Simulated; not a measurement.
# V2Cl4, PBE: a self-consistent calculation at fixed positions

Program: an electronic-structure code (development build), plane waves with its own PAW datasets. The cell is a known structure type with other elements put in, at an estimated volume. It was generated, and needn't be a real material.

## Input

Lengths are in Å, energies in eV and positions fractional. Keys for the starting density, mixing and convergence are left out.

```yaml
crystal:
  lattice:
    - [5.80179291, 0.0, 0.0]
    - [0.0, 5.80179291, 0.0]
    - [0.0, 0.0, 3.8138183]
  atoms:
    - { symbol: V, position: [0.0, 0.0, 0.0], spin: 3.0 }
    - { symbol: V, position: [0.5, 0.5, 0.5], spin: 3.0 }
    - { symbol: Cl, position: [0.304, 0.304, 0.0] }
    - { symbol: Cl, position: [0.696, 0.696, 0.0] }
    - { symbol: Cl, position: [0.804, 0.196, 0.5] }
    - { symbol: Cl, position: [0.196, 0.804, 0.5] }
kpoints:
  mp_grid: { grid: [3, 3, 5], shift: [0.0, 0.0, 0.5] }
magnetization:
  spin_polarized: true
scf:
  occupations: { method: fermi_dirac, width: 0.0282 }
hamiltonian:
  pseudopotentials: { kind: paw }
  xc: pbe
basis:
  ecutwfc: 420
```

## Result

- Free energy: -10149.4746 eV per cell, -1691.5791 eV per atom (its zero depends on the PAW datasets)
- Energy extrapolated to zero smearing: -10149.4746 eV per cell
- Valence electrons: 54
- k-points at the start of the run: 9
- Spin: collinear
- Total spin moment of the cell: about 6.0 μB

Electrons near each atom are the smooth valence density's integral over a sphere (radii in Å: V 1.40, Cl 1.28). The spheres may overlap, only waves up to 11 Å⁻¹ are summed, and the values aren't ionic charges. The spin moments are the program's own, from other spheres that don't overlap.

| Atom | Electrons | Spin moment, μB |
|---|---|---|
| V 1 | 11.95 | 2.46 |
| V 2 | 11.95 | 2.46 |
| Cl 3 | 6.29 | 0.01 |
| Cl 4 | 6.29 | 0.01 |
| Cl 5 | 6.29 | 0.01 |
| Cl 6 | 6.29 | 0.01 |

Long-wave Fourier components of the smooth valence density, as the integral over the cell of the density times exp(-iG·r), in electrons:

| h k l | d, Å | Re | Im |
|---|---|---|---|
| 1 1 0 | 4.103 | 21.9 | 0.00 |
| 1 -1 0 | 4.103 | 21.9 | 0.00 |
| 0 1 1 | 3.187 | 12.3 | 0.00 |
| 0 1 -1 | 3.187 | 12.3 | 0.00 |
| 1 0 1 | 3.187 | 12.3 | 0.00 |
| 1 0 -1 | 3.187 | 12.3 | 0.00 |
| 0 2 0 | 2.901 | 6.05 | 0.00 |
| 2 0 0 | 2.901 | 6.05 | 0.00 |
| 1 1 1 | 2.793 | -11.2 | 0.00 |
| 1 1 -1 | 2.793 | -11.2 | 0.00 |
| 1 -1 1 | 2.793 | 11.2 | 0.00 |
| 1 -1 -1 | 2.793 | 11.2 | 0.00 |
| 1 2 0 | 2.595 | 6.55 | 0.00 |
| 1 -2 0 | 2.595 | -6.55 | 0.00 |

This state isn't known to be the ground state.
